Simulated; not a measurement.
# Te2Yb2, PBE: a self-consistent calculation at fixed positions

Program: an electronic-structure code (development build), plane waves with its own PAW datasets. The cell matches entry 1540129 of the Crystallography Open Database, at 1.038 times its volume per atom.

## Input

Lengths are in Å, energies in eV and positions fractional. Keys for the starting density, mixing and convergence are left out.

```yaml
crystal:
  lattice:
    - [3.22289293, 6.44578587, 3.22289293]
    - [3.22289293, 0.0, 3.22289293]
    - [-3.22289293, 0.0, 3.22289293]
  atoms:
    - { symbol: Te, position: [0.0, 0.0, 0.0], spin: 0.0 }
    - { symbol: Te, position: [0.5, 0.0, 0.5], spin: 0.0 }
    - { symbol: Yb, position: [0.0, 0.5, 0.5], spin: 1.0 }
    - { symbol: Yb, position: [0.5, 0.5, 0.0], spin: 1.0 }
kpoints:
  mp_grid: { grid: [3, 5, 4], shift: [0.0, 0.0, 0.5] }
magnetization:
  spin_polarized: true
scf:
  occupations: { method: gaussian, width: 0.0107 }
hamiltonian:
  pseudopotentials: { kind: paw }
  xc: pbe
basis:
  ecutwfc: 420
```

## Result

- Free energy: -41556.0007 eV per cell, -10389.0002 eV per atom (its zero depends on the PAW datasets)
- Energy extrapolated to zero smearing: -41556.0007 eV per cell
- Valence electrons: 80
- k-points at the start of the run: 16
- Spin: collinear, with every site's spin moment under 0.01 μB

Electrons near each atom are the smooth valence density's integral over a sphere (radii in Å: Te 1.40, Yb 1.40). The spheres may overlap, only waves up to 11 Å⁻¹ are summed, and the values aren't ionic charges.

| Atom | Electrons |
|---|---|
| Te 1 | 14.23 |
| Te 2 | 14.23 |
| Yb 3 | 21.99 |
| Yb 4 | 21.99 |

Long-wave Fourier components of the smooth valence density, as its integral over the cell times exp(-iG·r), in electrons:

| h k l | d, Å | Re | Im |
|---|---|---|---|
| 0 1 0 | 3.721 | -14.4 | 0.00 |
| 1 0 1 | 3.721 | -14.4 | 0.00 |
| 1 0 -1 | 3.721 | -14.4 | 0.00 |
| 2 1 0 | 3.721 | -14.4 | 0.00 |
| 2 0 0 | 3.223 | 54.3 | 0.00 |
| 1 1 1 | 3.223 | 54.3 | 0.00 |
| 1 1 -1 | 3.223 | 54.3 | 0.00 |
| 1 -1 -1 | 2.279 | 41.3 | 0.00 |
| 1 -1 1 | 2.279 | 41.3 | 0.00 |
| 3 1 1 | 2.279 | 41.3 | 0.00 |
| 3 1 -1 | 2.279 | 41.3 | 0.00 |
| 0 0 2 | 2.279 | 41.3 | 0.00 |
| 2 2 0 | 2.279 | 41.3 | 0.00 |
| 2 -1 0 | 1.944 | -11.9 | 0.00 |

This state isn't known to be the ground state.
